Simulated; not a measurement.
# TlH2, r2SCAN: a self-consistent calculation at fixed positions

Program: an electronic-structure code (development build), plane waves with its own PAW datasets. The system is an isolated atom, molecule or cluster in a periodic box.

## Input

Lengths are in Å, energies in eV and positions fractional. Keys for the starting density, mixing and convergence are left out.

```yaml
crystal:
  lattice:
    - [8.7993, 0.0, 0.0]
    - [0.0, 9.795096, 0.0]
    - [0.0, 0.0, 8.766009]
  atoms:
    - { symbol: Tl, position: [0.429215754, 0.49643949, 0.430845772] }
    - { symbol: H, position: [0.570784246, 0.385580496, 0.498079106] }
    - { symbol: H, position: [0.466241161, 0.614419504, 0.569154228] }
kpoints:
  mp_grid: { grid: [1, 1, 1], shift: [0.0, 0.0, 0.0] }
magnetization:
  spin_polarized: false
scf:
  occupations: { method: fermi_dirac }
  lower_state_search: "off"
hamiltonian:
  pseudopotentials: { kind: paw }
  xc: r2scan
total_charge: 1
basis:
  ecutwfc: 500
```

## Result

- Free energy: -11481.0480 eV per cell, -3827.0160 eV per atom (its zero depends on the PAW datasets)
- Energy extrapolated to zero smearing: -11481.0475 eV per cell
- Valence electrons: 14
- k-points at the start of the run: 1
- Spin: not polarised

Electrons near each atom are the smooth valence density's integral over a sphere (radii in Å: Tl 1.40, H 0.66). The spheres may overlap, only waves up to 11 Å⁻¹ are summed, and the values aren't ionic charges.

| Atom | Electrons |
|---|---|
| Tl 1 | 11.20 |
| H 2 | 0.58 |
| H 3 | 0.60 |

Long-wave Fourier components of the smooth valence density, as its integral over the cell times exp(-iG·r), in electrons:

| h k l | d, Å | Re | Im |
|---|---|---|---|
| 0 1 0 | 9.795 | -12.7 | -0.25 |
| 1 0 0 | 8.799 | -12.0 | -4.57 |
| 0 0 1 | 8.766 | -12.0 | -4.28 |
| 1 1 0 | 6.546 | 11.2 | 4.56 |
| 1 -1 0 | 6.546 | 10.5 | 4.14 |
| 0 1 1 | 6.532 | 10.5 | 4.35 |
| 0 1 -1 | 6.532 | 11.3 | -3.87 |
| 1 0 1 | 6.210 | 8.59 | 7.50 |
| 1 0 -1 | 6.210 | 12.0 | 0.26 |
| 1 1 1 | 5.245 | -7.67 | -7.32 |
| 1 1 -1 | 5.245 | -11.7 | -0.49 |
| 1 -1 1 | 5.245 | -7.75 | -7.06 |
| 1 -1 -1 | 5.245 | -10.3 | 0.06 |
| 0 2 0 | 4.897 | 9.73 | 0.42 |

This state isn't known to be the ground state.
